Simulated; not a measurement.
# F6PtMn, r2SCAN: a self-consistent calculation at fixed positions

Program: an electronic-structure code (development build), plane waves with its own PAW datasets. The cell matches entry 1536610 of the Crystallography Open Database, at 1.044 times its volume per atom.

## Input

Lengths are in Å, energies in eV and positions fractional. Keys for the starting density, mixing and convergence are left out.

```yaml
crystal:
  lattice:
    - [2.5814422, 1.49039997, 4.81125039]
    - [-2.5814422, 1.49039997, 4.81125039]
    - [0.0, -2.98078979, 4.81125039]
  atoms:
    - { symbol: F, position: [0.239, 0.649, 0.872] }
    - { symbol: F, position: [0.872, 0.239, 0.649] }
    - { symbol: F, position: [0.649, 0.872, 0.239] }
    - { symbol: F, position: [0.761, 0.351, 0.128] }
    - { symbol: F, position: [0.128, 0.761, 0.351] }
    - { symbol: F, position: [0.351, 0.128, 0.761] }
    - { symbol: Pt, position: [0.0, 0.0, 0.0] }
    - { symbol: Mn, position: [0.5, 0.5, 0.5] }
kpoints:
  mp_grid: { grid: [4, 4, 4], shift: [0.0, 0.0, 0.0] }
magnetization:
  spin_polarized: true
scf:
  occupations: { method: cold, width: 0.2805 }
hamiltonian:
  pseudopotentials: { kind: paw }
  xc: r2scan
basis:
  ecutwfc: 500
```

## Result

- Free energy: -21298.6414 eV per cell, -2662.3302 eV per atom (its zero depends on the PAW datasets)
- Energy extrapolated to zero smearing: -21298.6414 eV per cell
- Valence electrons: 75
- k-points at the start of the run: 14
- Spin: collinear
- Total spin moment of the cell: about 5.0 μB

Electrons near each atom are the smooth valence density's integral over a sphere (radii in Å: F 0.96, Pt 1.40, Mn 1.40). The spheres may overlap, only waves up to 11 Å⁻¹ are summed, and the values aren't ionic charges. The spin moments are the program's own, from other spheres that don't overlap.

| Atom | Electrons | Spin moment, μB |
|---|---|---|
| F 1 | 6.77 | 0.03 |
| F 2 | 6.77 | 0.03 |
| F 3 | 6.77 | 0.03 |
| F 4 | 6.77 | 0.03 |
| F 5 | 6.77 | 0.03 |
| F 6 | 6.77 | 0.03 |
| Pt 7 | 17.68 | 0.11 |
| Mn 8 | 14.11 | 4.14 |

Long-wave Fourier components of the smooth valence density, as its integral over the cell times exp(-iG·r), in electrons:

| h k l | d, Å | Re | Im |
|---|---|---|---|
| 1 1 1 | 4.811 | 4.14 | 0.00 |
| 1 0 0 | 4.271 | 3.53 | 0.00 |
| 0 1 0 | 4.271 | 3.53 | 0.00 |
| 0 0 1 | 4.271 | 3.53 | 0.00 |
| 1 1 0 | 3.801 | 30.4 | 0.00 |
| 1 0 1 | 3.801 | 30.4 | 0.00 |
| 0 1 1 | 3.801 | 30.4 | 0.00 |
| 1 2 1 | 2.808 | 14.4 | 0.00 |
| 2 1 1 | 2.808 | 14.4 | 0.00 |
| 1 1 2 | 2.808 | 14.4 | 0.00 |
| 0 1 -1 | 2.581 | 5.11 | 0.00 |
| 1 0 -1 | 2.581 | 5.11 | 0.00 |
| 1 -1 0 | 2.581 | 5.11 | 0.00 |
| 2 2 1 | 2.425 | -1.45 | 0.00 |

This state isn't known to be the ground state.
